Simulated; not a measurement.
# C6B2Ba6P2, RPBE: a self-consistent calculation at fixed positions

Program: an electronic-structure code (development build), plane waves with its own PAW datasets. The cell is a known structure type with other elements put in, at an estimated volume. It was generated, and needn't be a real material.

## Input

Lengths are in Å, energies in eV and positions fractional. Keys for the starting density, mixing and convergence are left out.

```yaml
crystal:
  lattice:
    - [2.782237, 4.818973, 0.0]
    - [-2.782237, 4.818973, 0.0]
    - [0.0, 0.0, 13.659356]
  atoms:
    - { symbol: C, position: [0.5198, 0.5198, 0.25] }
    - { symbol: C, position: [0.4802, 0.0396, 0.75] }
    - { symbol: C, position: [0.9604, 0.5198, 0.25] }
    - { symbol: C, position: [0.4802, 0.4802, 0.75] }
    - { symbol: C, position: [0.5198, 0.9604, 0.25] }
    - { symbol: C, position: [0.0396, 0.4802, 0.75] }
    - { symbol: B, position: [0.3333, 0.3334, 0.75] }
    - { symbol: B, position: [0.6666, 0.6667, 0.25] }
    - { symbol: Ba, position: [0.3333, 0.3334, 0.09766] }
    - { symbol: Ba, position: [0.6666, 0.6667, 0.59766] }
    - { symbol: Ba, position: [0.3333, 0.3334, 0.40234] }
    - { symbol: Ba, position: [0.6667, 0.6667, 0.90234] }
    - { symbol: Ba, position: [0.0, 0.0, 0.25] }
    - { symbol: Ba, position: [0.0, 0.0, 0.75] }
    - { symbol: P, position: [0.0, 0.0, 0.0] }
    - { symbol: P, position: [0.0, 0.0, 0.5] }
kpoints:
  mp_grid: { grid: [4, 4, 2], shift: [0.0, 0.0, 0.5] }
magnetization:
  spin_polarized: false
scf:
  occupations: { method: fermi_dirac }
  lower_state_search: "off"
hamiltonian:
  pseudopotentials: { kind: paw }
  xc: rpbe
basis:
  ecutwfc: 420
```

## Result

- Free energy: -39089.1246 eV per cell, -2443.0703 eV per atom (its zero depends on the PAW datasets)
- Energy extrapolated to zero smearing: -39088.8125 eV per cell
- Valence electrons: 100
- k-points at the start of the run: 16
- Spin: not polarised

Electrons near each atom are the smooth valence density's integral over a sphere (radii in Å: C 1.06, B 1.15, Ba 1.40, P 1.39). The spheres may overlap, only waves up to 11 Å⁻¹ are summed, and the values aren't ionic charges.

| Atom | Electrons |
|---|---|
| C 1 | 3.79 |
| C 2 | 3.79 |
| C 3 | 3.79 |
| C 4 | 3.79 |
| C 5 | 3.79 |
| C 6 | 3.79 |
| B 7 | 4.56 |
| B 8 | 4.56 |
| Ba 9 | 7.43 |
| Ba 10 | 7.43 |
| Ba 11 | 7.43 |
| Ba 12 | 7.43 |
| Ba 13 | 7.46 |
| Ba 14 | 7.46 |
| P 15 | 4.27 |
| P 16 | 4.27 |

Long-wave Fourier components of the smooth valence density, as its integral over the cell times exp(-iG·r), in electrons:

| h k l | d, Å | Re | Im |
|---|---|---|---|
| 0 0 2 | 6.830 | -23.9 | 0.00 |
| 0 1 0 | 4.819 | -1.78 | 0.00 |
| 1 0 0 | 4.819 | -1.78 | 0.00 |
| 1 1 0 | 4.819 | -1.78 | 0.00 |
| 0 1 1 | 4.545 | -5.22 | 0.00 |
| 0 1 -1 | 4.545 | 5.22 | 0.00 |
| 1 0 1 | 4.545 | -5.21 | 0.00 |
| 1 0 -1 | 4.545 | 5.22 | 0.00 |
| 1 1 1 | 4.545 | 5.21 | 0.00 |
| 1 1 -1 | 4.545 | -5.22 | 0.00 |
| 0 1 2 | 3.938 | 0.37 | 0.00 |
| 0 1 -2 | 3.938 | 0.37 | 0.00 |
| 1 0 2 | 3.938 | 0.37 | 0.00 |
| 1 0 -2 | 3.938 | 0.37 | 0.00 |

This state isn't known to be the ground state.
